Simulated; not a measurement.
# N2CTm2, B3LYP5: a self-consistent calculation at fixed positions

Program: an electronic-structure code (development build), plane waves with its own PAW datasets. The cell is a known structure type with other elements put in, at an estimated volume. It was generated, and needn't be a real material.

## Input

Lengths are in Å, energies in eV and positions fractional. Keys for the starting density, mixing and convergence are left out.

```yaml
crystal:
  lattice:
    - [0.0, 4.325131, 0.0]
    - [4.325131, 0.0, 0.0]
    - [2.162566, 2.162566, -5.084111]
  atoms:
    - { symbol: "N", position: [0.1419, 0.1419, 0.7162] }
    - { symbol: "N", position: [0.8581, 0.8581, 0.2838] }
    - { symbol: C, position: [0.0, 0.0, 0.0] }
    - { symbol: Tm, position: [0.75, 0.25, 0.5] }
    - { symbol: Tm, position: [0.25, 0.75, 0.5] }
kpoints:
  mp_grid: { grid: [3, 3, 2], shift: [0, 0, 0] }
magnetization:
  spin_polarized: false
scf:
  occupations: { method: fermi_dirac }
hamiltonian:
  pseudopotentials: { kind: paw }
  xc: b3lyp5
basis:
  ecutwfc: 420
```

## Result

The hybrid ran on the mesh above. Its free energy and density were then corrected to a 5×5×4 mesh, by adding the change that a BLYP run showed between the two meshes.

- Free energy: -26847.9368 eV per cell, -5369.5874 eV per atom (its zero depends on the PAW datasets)
- Valence electrons: 60
- k-points at the start of the run: 8
- Spin: not polarised

Electrons near each atom are the smooth valence density's integral over a sphere (radii in Å: N 1.02, C 1.06, Tm 1.40). The spheres may overlap, only waves up to 11 Å⁻¹ are summed, and the values aren't ionic charges.

| Atom | Electrons |
|---|---|
| N 1 | 5.06 |
| N 2 | 5.06 |
| C 3 | 4.04 |
| Tm 4 | 21.08 |
| Tm 5 | 21.08 |

Long-wave Fourier components of the smooth valence density, as its integral over the cell times exp(-iG·r), in electrons:

| h k l | d, Å | Re | Im |
|---|---|---|---|
| 0 0 1 | 5.084 | -37.9 | 0.00 |
| 0 1 1 | 3.980 | 7.82 | 0.00 |
| 1 0 1 | 3.980 | 7.82 | 0.00 |
| 0 1 0 | 3.980 | 7.82 | 0.00 |
| 1 0 0 | 3.980 | 7.82 | 0.00 |
| 1 1 1 | 3.058 | -22.8 | 0.00 |
| 1 -1 0 | 3.058 | -22.8 | 0.00 |
| 0 1 2 | 2.668 | -3.82 | 0.00 |
| 0 1 -1 | 2.668 | -3.82 | 0.00 |
| 1 0 2 | 2.668 | -3.82 | 0.00 |
| 1 0 -1 | 2.668 | -3.82 | 0.00 |
| 1 1 2 | 2.621 | 29.7 | 0.00 |
| 1 1 0 | 2.621 | 29.7 | 0.00 |
| 1 -1 1 | 2.621 | 29.7 | 0.00 |

A later search on this cell and these settings reached a state 40 meV per atom lower, so the state above isn't the ground state.
